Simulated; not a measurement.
# Ge2F12Cs4, a composed functional: a self-consistent calculation at fixed positions

Program: an electronic-structure code (development build), plane waves with its own PAW datasets. The cell is a crystal's, with a point defect. It was generated, and needn't be a real material.

## Input

Lengths are in Å, energies in eV and positions fractional. Keys for the starting density, mixing and convergence are left out.

```yaml
crystal:
  lattice:
    - [-4.279702, -0.067019, 4.294661]
    - [4.501188, -0.110797, 4.516148]
    - [-0.043778, 8.577782, -0.177816]
  atoms:
    - { symbol: Ge, position: [0.996983, 0.012897, 0.009284] }
    - { symbol: F, position: [0.512768, 0.48574, 0.503917] }
    - { symbol: Cs, position: [0.014594, 0.492965, 0.241665] }
    - { symbol: Cs, position: [0.495669, 0.970477, 0.746288] }
    - { symbol: Cs, position: [0.016313, 0.48323, 0.763011] }
    - { symbol: Cs, position: [0.528489, 0.982335, 0.225017] }
    - { symbol: F, position: [0.266517, 0.702519, 0.486075] }
    - { symbol: F, position: [0.792148, 0.21373, 0.983623] }
    - { symbol: F, position: [0.002839, 0.979812, 0.191498] }
    - { symbol: F, position: [0.489685, 0.522716, 0.721868] }
    - { symbol: F, position: [0.198688, 0.810759, 0.996738] }
    - { symbol: F, position: [0.686778, 0.309678, 0.494388] }
    - { symbol: F, position: [0.985188, 0.018745, 0.801431] }
    - { symbol: F, position: [0.498191, 0.485358, 0.302552] }
    - { symbol: Ge, position: [0.21348, 0.221583, 0.998139] }
    - { symbol: F, position: [0.692962, 0.713968, 0.502814] }
    - { symbol: F, position: [0.309182, 0.302969, 0.493716] }
    - { symbol: F, position: [0.787117, 0.772474, 0.000815] }
kpoints:
  mp_grid: { grid: [3, 3, 2], shift: [0.5, 0.0, 0.5] }
magnetization:
  spin_polarized: false
scf:
  occupations: { method: fermi_dirac, width: 0.1237 }
  lower_state_search: "off"
hamiltonian:
  pseudopotentials: { kind: paw }
  xc: { exchange: { rpbe: 0.76, slater: 0.24 }, correlation: pbe }
basis:
  ecutwfc: 420
```

## Result

- Free energy: -40671.5993 eV per cell, -2259.5333 eV per atom (its zero depends on the PAW datasets)
- Energy extrapolated to zero smearing: -40671.3683 eV per cell
- Valence electrons: 148
- k-points at the start of the run: 9
- Spin: not polarised

Electrons near each atom are the smooth valence density's integral over a sphere (radii in Å: Ge 1.40, F 0.96, Cs 1.40). The spheres may overlap, only waves up to 11 Å⁻¹ are summed, and the values aren't ionic charges.

| Atom | Electrons |
|---|---|
| Ge 1 | 16.59 |
| F 2 | 6.49 |
| Cs 3 | 6.70 |
| Cs 4 | 6.71 |
| Cs 5 | 6.70 |
| Cs 6 | 6.72 |
| F 7 | 6.57 |
| F 8 | 6.75 |
| F 9 | 6.92 |
| F 10 | 6.58 |
| F 11 | 6.78 |
| F 12 | 6.60 |
| F 13 | 6.75 |
| F 14 | 6.59 |
| Ge 15 | 13.34 |
| F 16 | 6.56 |
| F 17 | 6.58 |
| F 18 | 6.70 |

Long-wave Fourier components of the smooth valence density, as its integral over the cell times exp(-iG·r), in electrons:

| h k l | d, Å | Re | Im |
|---|---|---|---|
| 0 0 1 | 8.572 | 15.7 | -0.09 |
| 0 1 0 | 6.373 | 4.67 | -5.66 |
| 1 0 0 | 6.062 | 5.86 | -5.63 |
| 0 1 -1 | 5.204 | 39.7 | -6.05 |
| 0 1 1 | 5.029 | 40.5 | -6.75 |
| 1 0 -1 | 5.002 | 41.1 | -3.75 |
| 1 0 1 | 4.899 | 40.7 | -5.28 |
| 1 1 0 | 4.399 | 20.4 | -1.34 |
| 1 -1 0 | 4.386 | 31.3 | 2.97 |
| 0 0 2 | 4.286 | 31.6 | 1.71 |
| 1 1 -1 | 3.979 | -4.63 | -5.16 |
| 1 -1 1 | 3.918 | 6.26 | 2.06 |
| 1 -1 -1 | 3.891 | 13.4 | 2.99 |
| 1 1 1 | 3.850 | 2.75 | -5.20 |

This state isn't known to be the ground state.
